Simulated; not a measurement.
# Rb2Se3S4, a composed functional: a self-consistent calculation at fixed positions

Program: an electronic-structure code (development build), plane waves with its own PAW datasets. The cell is a known structure type with other elements put in, at an estimated volume. It was generated, and needn't be a real material.

## Input

Lengths are in Å, energies in eV and positions fractional. Keys for the starting density, mixing and convergence are left out.

```yaml
crystal:
  lattice:
    - [-3.316265, 5.625714, 0.0]
    - [3.316265, 0.0, 6.902398]
    - [3.316265, 5.625714, 0.0]
  atoms:
    - { symbol: Rb, position: [0.343, 0.686, 0.657] }
    - { symbol: Rb, position: [0.657, 0.314, 0.343] }
    - { symbol: Se, position: [0.0, 0.0, 0.0] }
    - { symbol: S, position: [0.29, 0.24, 0.05] }
    - { symbol: S, position: [0.95, 0.24, 0.71] }
    - { symbol: S, position: [0.71, 0.76, 0.95] }
    - { symbol: S, position: [0.05, 0.76, 0.29] }
    - { symbol: Se, position: [0.0, 0.0, 0.5] }
    - { symbol: Se, position: [0.5, 0.0, 0.0] }
kpoints:
  mp_grid: { grid: [2, 2, 2], shift: [0, 0, 0] }
magnetization:
  spin_polarized: false
scf:
  occupations: { method: fermi_dirac }
hamiltonian:
  pseudopotentials: { kind: paw }
  xc:
    exchange: pbe
    correlation: pbe
    exx: { coeff: 0.167, omega: 0.334 }
basis:
  ecutwfc: 420
```

## Result

The hybrid ran on the mesh above. Its free energy and density were then corrected to a 4×3×4 mesh, by adding the change that a PBE run showed between the two meshes.

- Free energy: -26559.7284 eV per cell, -2951.0809 eV per atom (its zero depends on the PAW datasets)
- Valence electrons: 90
- k-points at the start of the run: 5
- Spin: not polarised

Electrons near each atom are the smooth valence density's integral over a sphere (radii in Å: Rb 1.40, Se 1.40, S 1.32). The spheres may overlap, only waves up to 11 Å⁻¹ are summed, and the values aren't ionic charges.

| Atom | Electrons |
|---|---|
| Rb 1 | 7.43 |
| Rb 2 | 7.43 |
| Se 3 | 14.89 |
| S 4 | 5.25 |
| S 5 | 5.25 |
| S 6 | 5.25 |
| S 7 | 5.25 |
| Se 8 | 14.90 |
| Se 9 | 14.90 |

Long-wave Fourier components of the smooth valence density, as its integral over the cell times exp(-iG·r), in electrons:

| h k l | d, Å | Re | Im |
|---|---|---|---|
| 0 1 0 | 6.902 | 39.5 | 0.00 |
| 1 0 1 | 5.626 | -10.7 | 0.00 |
| 0 0 1 | 5.279 | 13.0 | 0.00 |
| 0 1 1 | 5.279 | 13.0 | 0.00 |
| 1 0 0 | 5.279 | 13.0 | 0.00 |
| 1 -1 0 | 5.279 | 13.0 | 0.00 |
| 1 1 1 | 4.361 | -17.9 | 0.00 |
| 1 -1 1 | 4.361 | -17.9 | 0.00 |
| 0 1 -1 | 3.584 | 17.6 | 0.00 |
| 0 2 1 | 3.584 | 17.6 | 0.00 |
| 1 1 0 | 3.584 | 17.6 | 0.00 |
| 1 -2 0 | 3.584 | 17.6 | 0.00 |
| 0 2 0 | 3.451 | 15.8 | 0.00 |
| 1 -1 -1 | 3.316 | 9.85 | 0.00 |

This state isn't known to be the ground state.
